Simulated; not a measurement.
# B2Co3Hf, r2SCAN +U: a self-consistent calculation at fixed positions

Program: an electronic-structure code (development build), plane waves with its own PAW datasets. The cell matches entry 1511014 of the Crystallography Open Database, at 0.981 times its volume per atom.

## Input

Lengths are in Å, energies in eV and positions fractional. Keys for the starting density, mixing and convergence are left out.

```yaml
crystal:
  lattice:
    - [2.404243, 4.164269, 0.0]
    - [-2.404243, 4.164269, 0.0]
    - [0.0, 0.0, 3.016232]
  atoms:
    - { symbol: B, position: [0.3333, 0.3334, 0.0] }
    - { symbol: B, position: [0.6666, 0.6667, 0.0] }
    - { symbol: Co, position: [0.5, 0.5, 0.5] }
    - { symbol: Co, position: [0.5, 0.0, 0.5] }
    - { symbol: Co, position: [0.0, 0.5, 0.5] }
    - { symbol: Hf, position: [0.0, 0.0, 0.0] }
kpoints:
  mp_grid: { grid: [4, 4, 6], shift: [0.0, 0.0, 0.0] }
magnetization:
  spin_polarized: false
scf:
  occupations: { method: fermi_dirac, width: 0.0598 }
  lower_state_search: "off"
hamiltonian:
  pseudopotentials: { kind: paw }
  xc: r2scan
  hubbard:
    projectors: all-electron-ortho-atomic
    sites: [{ species: Co, l: d, u_eff: 3.69 }]
basis:
  ecutwfc: 500
```

## Result

- Free energy: -31434.8840 eV per cell, -5239.1473 eV per atom (its zero depends on the PAW datasets)
- Energy extrapolated to zero smearing: -31434.8691 eV per cell
- Valence electrons: 83
- k-points at the start of the run: 28
- Spin: not polarised

Electrons near each atom are the smooth valence density's integral over a sphere (radii in Å: B 1.15, Co 1.39, Hf 1.40). The spheres may overlap, only waves up to 11 Å⁻¹ are summed, and the values aren't ionic charges.

| Atom | Electrons |
|---|---|
| B 1 | 3.15 |
| B 2 | 3.15 |
| Co 3 | 17.69 |
| Co 4 | 17.69 |
| Co 5 | 17.69 |
| Hf 6 | 23.92 |

Eigenvalues of the Hubbard occupation matrices (for one spin):

- Co 3 3d: 0.68 0.74 0.78 0.88 0.89
- Co 4 3d: 0.68 0.74 0.78 0.88 0.89
- Co 5 3d: 0.68 0.74 0.78 0.88 0.89

Long-wave Fourier components of the smooth valence density, as its integral over the cell times exp(-iG·r), in electrons:

| h k l | d, Å | Re | Im |
|---|---|---|---|
| 1 0 0 | 4.164 | 4.17 | 0.00 |
| 0 1 0 | 4.164 | 4.17 | 0.00 |
| 1 1 0 | 4.164 | 4.18 | 0.00 |
| 0 0 1 | 3.016 | -18.1 | 0.00 |
| 1 0 1 | 2.443 | 25.1 | 0.00 |
| 1 0 -1 | 2.443 | 25.1 | 0.00 |
| 0 1 1 | 2.443 | 25.1 | 0.00 |
| 0 1 -1 | 2.443 | 25.1 | 0.00 |
| 1 1 1 | 2.443 | 25.1 | 0.00 |
| 1 1 -1 | 2.443 | 25.1 | 0.00 |
| 1 -1 0 | 2.404 | 5.20 | 0.00 |
| 2 1 0 | 2.404 | 5.20 | 0.00 |
| 1 2 0 | 2.404 | 5.20 | 0.00 |
| 2 0 0 | 2.082 | 41.8 | 0.00 |

This state isn't known to be the ground state.
